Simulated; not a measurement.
# As2Mn2Ca, PBEsol: a self-consistent calculation at fixed positions

Program: an electronic-structure code (development build), plane waves with its own PAW datasets. The cell is a known structure type with other elements put in, then strained and with its atoms displaced. It was generated, and needn't be a real material.

## Input

Lengths are in Å, energies in eV and positions fractional. Keys for the starting density, mixing and convergence are left out.

```yaml
crystal:
  lattice:
    - [-0.0665, 4.313038, 0.143369]
    - [4.29574, -0.0665, -0.149785]
    - [2.310023, 1.936236, -5.569101]
  atoms:
    - { symbol: As, position: [0.382128, 0.390415, 0.24039] }
    - { symbol: As, position: [0.554932, 0.737377, 0.731254] }
    - { symbol: Mn, position: [0.847833, 0.256395, 0.474111], spin: 4.5, spin_axis: [-0.65968, -0.51115, -0.55095] }
    - { symbol: Mn, position: [0.250124, 0.740384, 0.502865], spin: 4.5, spin_axis: [0.62523, 0.73906, 0.25076] }
    - { symbol: Ca, position: [0.990103, 0.977677, 0.976144] }
kpoints:
  mp_grid: { grid: [5, 5, 3], shift: [0.0, 0.0, 0.5] }
magnetization:
  noncollinear: true
  spin_orbit: false
scf:
  occupations: { method: fermi_dirac, width: 0.0293 }
hamiltonian:
  pseudopotentials: { kind: paw }
  xc: pbesol
basis:
  ecutwfc: 420
```

## Result

- Free energy: -19157.9748 eV per cell, -3831.5950 eV per atom (its zero depends on the PAW datasets)
- Energy extrapolated to zero smearing: -19157.9717 eV per cell
- Valence electrons: 70
- k-points at the start of the run: 38
- Spin: spinor wavefunctions
- Total spin moment of the cell: about (0.0, 0.0, 0.0) μB

Electrons near each atom are the smooth valence density's integral over a sphere (radii in Å: As 1.40, Mn 1.40, Ca 1.40). The spheres may overlap, only waves up to 11 Å⁻¹ are summed, and the values aren't ionic charges. The spin moments are the program's own, under a smooth weight round each atom that overlaps its neighbours', so an atom can show some of a neighbour's spin and they needn't add up to the total.

| Atom | Electrons | Spin moment (x, y, z), μB |
|---|---|---|
| As 1 | 14.22 | -0.02, -0.02, -0.01 |
| As 2 | 14.38 | 0.00, 0.00, 0.00 |
| Mn 3 | 14.52 | -1.91, -1.87, -1.17 |
| Mn 4 | 14.44 | 1.95, 1.92, 1.20 |
| Ca 5 | 8.39 | -0.01, -0.01, 0.00 |

Long-wave Fourier components of the smooth valence density, as its integral over the cell times exp(-iG·r), in electrons:

| h k l | d, Å | Re | Im |
|---|---|---|---|
| 0 0 1 | 5.547 | -19.2 | -0.74 |
| 1 0 0 | 4.104 | -6.07 | -5.81 |
| 0 1 1 | 4.094 | -14.1 | 8.35 |
| 1 0 1 | 3.928 | -9.41 | -0.64 |
| 0 1 0 | 3.910 | -4.43 | 5.18 |
| 1 -1 0 | 3.080 | 0.76 | 15.9 |
| 1 1 1 | 2.997 | 5.73 | 4.15 |
| 1 0 -1 | 2.900 | 8.65 | 3.67 |
| 0 1 2 | 2.900 | 17.4 | 0.48 |
| 1 -1 -1 | 2.809 | 30.7 | -3.75 |
| 0 0 2 | 2.773 | 5.34 | 0.92 |
| 1 0 2 | 2.719 | 22.6 | 7.57 |
| 0 1 -1 | 2.710 | 22.6 | -8.20 |
| 1 1 2 | 2.639 | 22.9 | -0.51 |

This state isn't known to be the ground state.
